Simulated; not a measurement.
# Ag4Co4Ga4, PBE: a self-consistent calculation at fixed positions

Program: an electronic-structure code (development build), plane waves with its own PAW datasets. The cell is a known structure type with other elements put in, then strained and with its atoms displaced. It was generated, and needn't be a real material.

## Input

Lengths are in Å, energies in eV and positions fractional. Keys for the starting density, mixing and convergence are left out.

```yaml
crystal:
  lattice:
    - [6.400901, 0.154955, -0.033977]
    - [0.08837, 3.727912, 0.128296]
    - [-0.039427, 0.261053, 7.343683]
  atoms:
    - { symbol: Ag, position: [0.004278, 0.304289, 0.175924] }
    - { symbol: Ag, position: [0.464686, 0.772829, 0.671791] }
    - { symbol: Ag, position: [0.500036, 0.272301, 0.332434] }
    - { symbol: Ag, position: [0.946118, 0.779112, 0.816605] }
    - { symbol: Co, position: [0.120282, 0.272001, 0.549164] }
    - { symbol: Co, position: [0.355042, 0.760608, 0.077899] }
    - { symbol: Co, position: [0.647463, 0.243948, 0.956049] }
    - { symbol: Co, position: [0.852182, 0.798144, 0.44306] }
    - { symbol: Ga, position: [0.774674, 0.227567, 0.615004] }
    - { symbol: Ga, position: [0.731948, 0.771098, 0.11446] }
    - { symbol: Ga, position: [0.273404, 0.231841, 0.871446] }
    - { symbol: Ga, position: [0.211377, 0.705215, 0.370784] }
kpoints:
  mp_grid: { grid: [3, 5, 3], shift: [0.5, 0.0, 0.0] }
magnetization:
  spin_polarized: false
scf:
  occupations: { method: fermi_dirac }
  lower_state_search: "off"
hamiltonian:
  pseudopotentials: { kind: paw }
  xc: pbe
basis:
  ecutwfc: 420
```

## Result

- Free energy: -65995.8481 eV per cell, -5499.6540 eV per atom (its zero depends on the PAW datasets)
- Energy extrapolated to zero smearing: -65995.6466 eV per cell
- Valence electrons: 196
- k-points at the start of the run: 23
- Spin: not polarised

Electrons near each atom are the smooth valence density's integral over a sphere (radii in Å: Ag 1.40, Co 1.39, Ga 1.40). The spheres may overlap, only waves up to 11 Å⁻¹ are summed, and the values aren't ionic charges.

| Atom | Electrons |
|---|---|
| Ag 1 | 18.17 |
| Ag 2 | 18.11 |
| Ag 3 | 18.13 |
| Ag 4 | 18.17 |
| Co 5 | 16.95 |
| Co 6 | 16.71 |
| Co 7 | 16.86 |
| Co 8 | 16.89 |
| Ga 9 | 12.64 |
| Ga 10 | 12.67 |
| Ga 11 | 12.27 |
| Ga 12 | 12.68 |

Long-wave Fourier components of the smooth valence density, as its integral over the cell times exp(-iG·r), in electrons:

| h k l | d, Å | Re | Im |
|---|---|---|---|
| 0 0 1 | 7.330 | -2.63 | -3.35 |
| 1 0 0 | 6.395 | 2.82 | 3.70 |
| 1 0 -1 | 4.851 | -8.73 | 2.63 |
| 1 0 1 | 4.788 | -15.7 | 3.72 |
| 0 1 0 | 3.718 | 2.66 | -0.25 |
| 0 0 2 | 3.665 | 9.58 | -3.49 |
| 0 1 1 | 3.414 | -1.89 | 11.3 |
| 1 1 0 | 3.284 | -3.18 | 7.82 |
| 0 1 -1 | 3.225 | 3.25 | -9.11 |
| 1 0 -2 | 3.198 | -4.71 | 5.28 |
| 2 0 0 | 3.197 | 3.38 | 12.0 |
| 1 0 2 | 3.162 | 5.01 | 6.58 |
| 1 -1 0 | 3.148 | -2.28 | 9.50 |
| 1 1 1 | 3.061 | 7.82 | -5.90 |

This state isn't known to be the ground state.
